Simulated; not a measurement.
# Y2Ge2K2S8, PBE: a self-consistent calculation at fixed positions

Program: an electronic-structure code (development build), plane waves with its own PAW datasets. The cell is strained, with displaced atoms. It was generated, and needn't be a real material.

## Input

Lengths are in Å, energies in eV and positions fractional. Keys for the starting density, mixing and convergence are left out.

```yaml
crystal:
  lattice:
    - [6.578421, -0.056454, -0.038843]
    - [-0.058325, 6.78345, -0.010451]
    - [-2.783243, 0.010576, 8.494732]
  atoms:
    - { symbol: "Y", position: [0.256061, 0.481137, 0.538666] }
    - { symbol: "Y", position: [0.786034, 0.984758, 0.435441] }
    - { symbol: Ge, position: [0.781389, 0.511557, 0.683196] }
    - { symbol: Ge, position: [0.218076, 0.036395, 0.318108] }
    - { symbol: K, position: [0.262919, 0.486034, 0.06014] }
    - { symbol: K, position: [0.718903, 0.979173, 0.9339] }
    - { symbol: S, position: [0.608276, 0.531672, 0.846465] }
    - { symbol: S, position: [0.424961, 0.998665, 0.160551] }
    - { symbol: S, position: [0.010011, 0.75775, 0.727054] }
    - { symbol: S, position: [0.984843, 0.253733, 0.276876] }
    - { symbol: S, position: [0.984954, 0.256094, 0.701657] }
    - { symbol: S, position: [0.035888, 0.751082, 0.295542] }
    - { symbol: S, position: [0.583801, 0.607123, 0.425994] }
    - { symbol: S, position: [0.441123, 0.101569, 0.574287] }
kpoints:
  mp_grid: { grid: [3, 3, 2], shift: [0.5, 0.0, 0.0] }
magnetization:
  spin_polarized: false
scf:
  occupations: { method: fermi_dirac }
  lower_state_search: "off"
hamiltonian:
  pseudopotentials: { kind: paw }
  xc: pbe
basis:
  ecutwfc: 420
```

## Result

- Free energy: -26596.1250 eV per cell, -1899.7232 eV per atom (its zero depends on the PAW datasets)
- Energy extrapolated to zero smearing: -26596.1250 eV per cell
- Valence electrons: 116
- k-points at the start of the run: 10
- Spin: not polarised

Electrons near each atom are the smooth valence density's integral over a sphere (radii in Å: Y 1.40, Ge 1.40, K 1.40, S 1.32). The spheres may overlap, only waves up to 11 Å⁻¹ are summed, and the values aren't ionic charges.

| Atom | Electrons |
|---|---|
| Y 1 | 8.69 |
| Y 2 | 8.69 |
| Ge 3 | 13.52 |
| Ge 4 | 13.44 |
| K 5 | 7.79 |
| K 6 | 7.80 |
| S 7 | 5.41 |
| S 8 | 5.31 |
| S 9 | 5.37 |
| S 10 | 5.50 |
| S 11 | 5.37 |
| S 12 | 5.38 |
| S 13 | 5.33 |
| S 14 | 5.30 |

Long-wave Fourier components of the smooth valence density, as the integral over the cell of the density times exp(-iG·r), in electrons:

| h k l | d, Å | Re | Im |
|---|---|---|---|
| 0 0 1 | 8.478 | -22.7 | -1.19 |
| 0 1 0 | 6.783 | -0.12 | -0.53 |
| 1 0 0 | 6.239 | 6.93 | 0.79 |
| 1 0 -1 | 6.017 | 19.4 | 1.20 |
| 0 1 -1 | 5.305 | 1.90 | 27.5 |
| 0 1 1 | 5.288 | -1.67 | -23.7 |
| 1 -1 0 | 4.632 | 7.53 | -1.14 |
| 1 1 0 | 4.553 | -6.83 | -3.00 |
| 1 -1 -1 | 4.534 | -9.12 | 10.4 |
| 1 1 -1 | 4.469 | 1.31 | 8.57 |
| 1 0 1 | 4.403 | -29.0 | -0.03 |
| 0 0 2 | 4.239 | -7.54 | 2.54 |
| 1 0 -2 | 4.175 | -12.0 | -2.76 |
| 1 -1 1 | 3.716 | -1.19 | 4.89 |

This state isn't known to be the ground state.
